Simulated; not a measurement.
# IrB3La, PBE with spin-orbit coupling: a self-consistent calculation at fixed positions

Program: an electronic-structure code (development build), plane waves with its own PAW datasets. The cell is a known structure type with other elements put in, then strained and with its atoms displaced. It was generated, and needn't be a real material.

## Input

Lengths are in Å, energies in eV and positions fractional. Keys for the starting density, mixing and convergence are left out.

```yaml
crystal:
  lattice:
    - [0.012601, 3.820706, -0.038653]
    - [3.769578, 0.012601, -0.071916]
    - [1.973704, 1.961057, -4.599043]
  atoms:
    - { symbol: Ir, position: [0.030333, 0.019779, 0.004391] }
    - { symbol: B, position: [0.764516, 0.773171, 0.468301] }
    - { symbol: B, position: [0.64514, 0.098875, 0.797724] }
    - { symbol: B, position: [0.092354, 0.627518, 0.804167] }
    - { symbol: La, position: [0.322561, 0.294042, 0.332266] }
kpoints:
  mp_grid: { grid: [5, 5, 4], shift: [0.5, 0.0, 0.5] }
magnetization:
  noncollinear: true
  spin_orbit: true
scf:
  occupations: { method: fermi_dirac }
hamiltonian:
  pseudopotentials: { kind: paw_fr }
  xc: pbe
basis:
  ecutwfc: 420
```

## Result

- Free energy: -18689.2981 eV per cell, -3737.8596 eV per atom (its zero depends on the PAW datasets)
- Energy extrapolated to zero smearing: -18689.2547 eV per cell
- Valence electrons: 37
- k-points at the start of the run: 50
- Spin: spinor wavefunctions, with every site's spin moment under 0.01 μB

Electrons near each atom are the smooth valence density's integral over a sphere (radii in Å: Ir 1.40, B 1.15, La 1.40). The spheres may overlap, only waves up to 11 Å⁻¹ are summed, and the values aren't ionic charges.

| Atom | Electrons |
|---|---|
| Ir 1 | 16.60 |
| B 2 | 2.69 |
| B 3 | 2.76 |
| B 4 | 2.82 |
| La 5 | 8.51 |

Long-wave Fourier components of the smooth valence density, as its integral over the cell times exp(-iG·r), in electrons:

| h k l | d, Å | Re | Im |
|---|---|---|---|
| 0 0 1 | 4.541 | 9.07 | -2.79 |
| 1 0 1 | 3.546 | 8.23 | 0.59 |
| 0 1 1 | 3.527 | 7.55 | 0.61 |
| 1 0 0 | 3.497 | 9.45 | -4.73 |
| 0 1 0 | 3.435 | 10.2 | -4.41 |
| 1 1 1 | 2.691 | 10.3 | -1.50 |
| 1 -1 0 | 2.674 | 10.9 | -1.00 |
| 0 1 2 | 2.404 | 9.49 | 0.06 |
| 1 0 2 | 2.396 | 9.37 | -0.84 |
| 1 1 2 | 2.357 | 4.79 | -6.52 |
| 1 0 -1 | 2.350 | 9.59 | -1.99 |
| 0 1 -1 | 2.318 | 9.18 | -0.97 |
| 1 -1 -1 | 2.317 | 5.27 | 3.41 |
| 1 -1 1 | 2.292 | 4.44 | -3.90 |

This state isn't known to be the ground state.
